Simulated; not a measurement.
# Ti3Rh5, r2SCAN with spin-orbit coupling: a self-consistent calculation at fixed positions

Program: an electronic-structure code (development build), plane waves with its own PAW datasets. The cell is a known structure type with other elements put in, at an estimated volume. It was generated, and needn't be a real material.

## Input

Lengths are in Å, energies in eV and positions fractional. Keys for the starting density, mixing and convergence are left out.

```yaml
crystal:
  lattice:
    - [3.177156, 0.0, 0.0]
    - [0.0, 3.177156, 0.0]
    - [0.0, 0.0, 11.135137]
  atoms:
    - { symbol: Ti, position: [0.5, 0.5, 0.125] }
    - { symbol: Ti, position: [0.5, 0.5, 0.875] }
    - { symbol: Rh, position: [0.0, 0.0, 0.25] }
    - { symbol: Rh, position: [0.0, 0.0, 0.75] }
    - { symbol: Rh, position: [0.0, 0.0, 0.0] }
    - { symbol: Rh, position: [0.5, 0.5, 0.375] }
    - { symbol: Rh, position: [0.5, 0.5, 0.625] }
    - { symbol: Ti, position: [0.0, 0.0, 0.5] }
kpoints:
  mp_grid: { grid: [6, 6, 2], shift: [0.5, 0.5, 0.5] }
magnetization:
  noncollinear: true
  spin_orbit: true
scf:
  occupations: { method: fermi_dirac }
hamiltonian:
  pseudopotentials: { kind: paw_fr }
  xc: r2scan
basis:
  ecutwfc: 500
```

## Result

- Free energy: -39557.1553 eV per cell, -4944.6444 eV per atom (its zero depends on the PAW datasets)
- Energy extrapolated to zero smearing: -39556.9894 eV per cell
- Valence electrons: 121
- k-points at the start of the run: 6
- Spin: spinor wavefunctions, with every site's spin moment under 0.01 μB

Electrons near each atom are the smooth valence density's integral over a sphere (radii in Å: Ti 1.40, Rh 1.40). The spheres may overlap, only waves up to 11 Å⁻¹ are summed, and the values aren't ionic charges.

| Atom | Electrons |
|---|---|
| Ti 1 | 11.18 |
| Ti 2 | 11.18 |
| Rh 3 | 16.53 |
| Rh 4 | 16.53 |
| Rh 5 | 16.57 |
| Rh 6 | 16.52 |
| Rh 7 | 16.52 |
| Ti 8 | 11.15 |

Long-wave Fourier components of the smooth valence density, as the integral over the cell of the density times exp(-iG·r), in electrons:

| h k l | d, Å | Re | Im |
|---|---|---|---|
| 0 0 1 | 11.135 | -2.05 | 0.00 |
| 0 0 2 | 5.568 | -4.62 | 0.00 |
| 0 0 3 | 3.712 | 9.56 | 0.00 |
| 0 1 0 | 3.177 | 3.64 | 0.00 |
| 1 0 0 | 3.177 | 3.64 | 0.00 |
| 0 1 1 | 3.055 | 8.56 | 0.00 |
| 0 1 -1 | 3.055 | 8.56 | 0.00 |
| 1 0 1 | 3.055 | 8.56 | 0.00 |
| 1 0 -1 | 3.055 | 8.56 | 0.00 |
| 0 0 4 | 2.784 | 3.21 | 0.00 |
| 0 1 2 | 2.760 | -3.24 | 0.00 |
| 0 1 -2 | 2.760 | -3.24 | 0.00 |
| 1 0 2 | 2.760 | -3.24 | 0.00 |
| 1 0 -2 | 2.760 | -3.24 | 0.00 |

This state isn't known to be the ground state.
